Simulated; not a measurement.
# CoI2, PBE: a self-consistent calculation at fixed positions

Program: an electronic-structure code (development build), plane waves with its own PAW datasets. The cell is a known structure type with other elements put in, at an estimated volume. It was generated, and needn't be a real material.

## Input

Lengths are in Å, energies in eV and positions fractional. Keys for the starting density, mixing and convergence are left out.

```yaml
crystal:
  lattice:
    - [2.015307, 3.490611, 0.0]
    - [-2.015307, 3.490611, 0.0]
    - [0.0, 0.0, 6.734317]
  atoms:
    - { symbol: Co, position: [0.0, 0.0, 0.0] }
    - { symbol: I, position: [0.33333, 0.33334, 0.25] }
    - { symbol: I, position: [0.66667, 0.66666, 0.75] }
kpoints:
  mp_grid: { grid: [5, 5, 3], shift: [0.0, 0.0, 0.0] }
magnetization:
  spin_polarized: false
scf:
  occupations: { method: fermi_dirac }
  lower_state_search: "off"
hamiltonian:
  pseudopotentials: { kind: paw }
  xc: pbe
basis:
  ecutwfc: 420
```

## Result

- Free energy: -20151.2935 eV per cell, -6717.0978 eV per atom (its zero depends on the PAW datasets)
- Energy extrapolated to zero smearing: -20151.2080 eV per cell
- Valence electrons: 51
- k-points at the start of the run: 12
- Spin: not polarised

Electrons near each atom are the smooth valence density's integral over a sphere (radii in Å: Co 1.39, I 1.40). The spheres may overlap, only waves up to 11 Å⁻¹ are summed, and the values aren't ionic charges.

| Atom | Electrons |
|---|---|
| Co 1 | 16.06 |
| I 2 | 14.98 |
| I 3 | 14.98 |

Long-wave Fourier components of the smooth valence density, as its integral over the cell times exp(-iG·r), in electrons:

| h k l | d, Å | Re | Im |
|---|---|---|---|
| 0 0 1 | 6.734 | 15.8 | 0.00 |
| 0 1 0 | 3.491 | 2.09 | 0.00 |
| 1 0 0 | 3.491 | 2.09 | 0.00 |
| 1 1 0 | 3.491 | 2.09 | 0.00 |
| 0 0 2 | 3.367 | -8.87 | 0.00 |
| 0 1 1 | 3.099 | -5.21 | 0.00 |
| 0 1 -1 | 3.099 | 30.6 | 0.00 |
| 1 0 1 | 3.099 | -5.21 | 0.00 |
| 1 0 -1 | 3.099 | 30.6 | 0.00 |
| 1 1 1 | 3.099 | 30.6 | 0.00 |
| 1 1 -1 | 3.099 | -5.21 | 0.00 |
| 0 1 2 | 2.423 | 19.2 | 0.00 |
| 0 1 -2 | 2.423 | 19.2 | 0.00 |
| 1 0 2 | 2.423 | 19.2 | 0.00 |

This state isn't known to be the ground state.
